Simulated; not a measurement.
# Br4Se4, PBE0: a self-consistent calculation at fixed positions

Program: an electronic-structure code (development build), plane waves with its own PAW datasets. The cell is a known structure type with other elements put in, then strained and with its atoms displaced. It was generated, and needn't be a real material.

## Input

Lengths are in Å, energies in eV and positions fractional. Keys for the starting density, mixing and convergence are left out.

```yaml
crystal:
  lattice:
    - [-14.341911, -0.052567, 0.17767]
    - [-0.047765, -3.469405, 2.779058]
    - [-0.021314, 3.41513, 2.708816]
  atoms:
    - { symbol: Br, position: [0.83521, 0.942503, 0.070188] }
    - { symbol: Br, position: [0.156708, 0.0655, 0.936635] }
    - { symbol: Br, position: [0.655744, 0.430909, 0.560003] }
    - { symbol: Br, position: [0.343102, 0.572483, 0.467306] }
    - { symbol: Se, position: [0.952561, 0.183969, 0.426926] }
    - { symbol: Se, position: [0.046125, 0.399912, 0.18467] }
    - { symbol: Se, position: [0.547469, 0.70416, 0.914846] }
    - { symbol: Se, position: [0.453126, 0.926201, 0.712525] }
kpoints:
  mp_grid: { grid: [1, 3, 3], shift: [0, 0, 0] }
magnetization:
  spin_polarized: false
scf:
  occupations: { method: fermi_dirac, width: 0.0189 }
hamiltonian:
  pseudopotentials: { kind: paw }
  xc: pbe0
basis:
  ecutwfc: 420
```

## Result

The hybrid ran on the mesh above. Its free energy and density were then corrected to a 2×4×4 mesh, by adding the change that a PBE run showed between the two meshes.

- Free energy: -33020.7460 eV per cell, -4127.5933 eV per atom (its zero depends on the PAW datasets)
- Valence electrons: 92
- k-points at the start of the run: 5
- Spin: not polarised

Electrons near each atom are the smooth valence density's integral over a sphere (radii in Å: Br 1.40, Se 1.40). The spheres may overlap, only waves up to 11 Å⁻¹ are summed, and the values aren't ionic charges.

| Atom | Electrons |
|---|---|
| Br 1 | 6.04 |
| Br 2 | 6.14 |
| Br 3 | 6.09 |
| Br 4 | 6.08 |
| Se 5 | 15.20 |
| Se 6 | 15.33 |
| Se 7 | 15.47 |
| Se 8 | 15.43 |

Long-wave Fourier components of the smooth valence density, as its integral over the cell times exp(-iG·r), in electrons:

| h k l | d, Å | Re | Im |
|---|---|---|---|
| 1 0 0 | 14.338 | -0.29 | 0.35 |
| 2 0 0 | 7.169 | 39.0 | -0.14 |
| 3 0 0 | 4.779 | 0.04 | -0.33 |
| 0 1 0 | 4.332 | 2.81 | -1.35 |
| 0 0 1 | 4.249 | 1.28 | 2.08 |
| 1 1 0 | 4.175 | -4.03 | -35.4 |
| 1 -1 0 | 4.120 | -3.49 | 35.7 |
| 1 0 1 | 4.090 | -3.97 | -35.2 |
| 1 0 -1 | 4.057 | -5.82 | 34.2 |
| 2 1 0 | 3.748 | 1.67 | 14.8 |
| 2 0 1 | 3.679 | -0.19 | -15.1 |
| 2 -1 0 | 3.669 | 1.44 | 16.8 |
| 2 0 -1 | 3.632 | 2.41 | -17.3 |
| 4 0 0 | 3.585 | 8.29 | -0.49 |

This state isn't known to be the ground state.
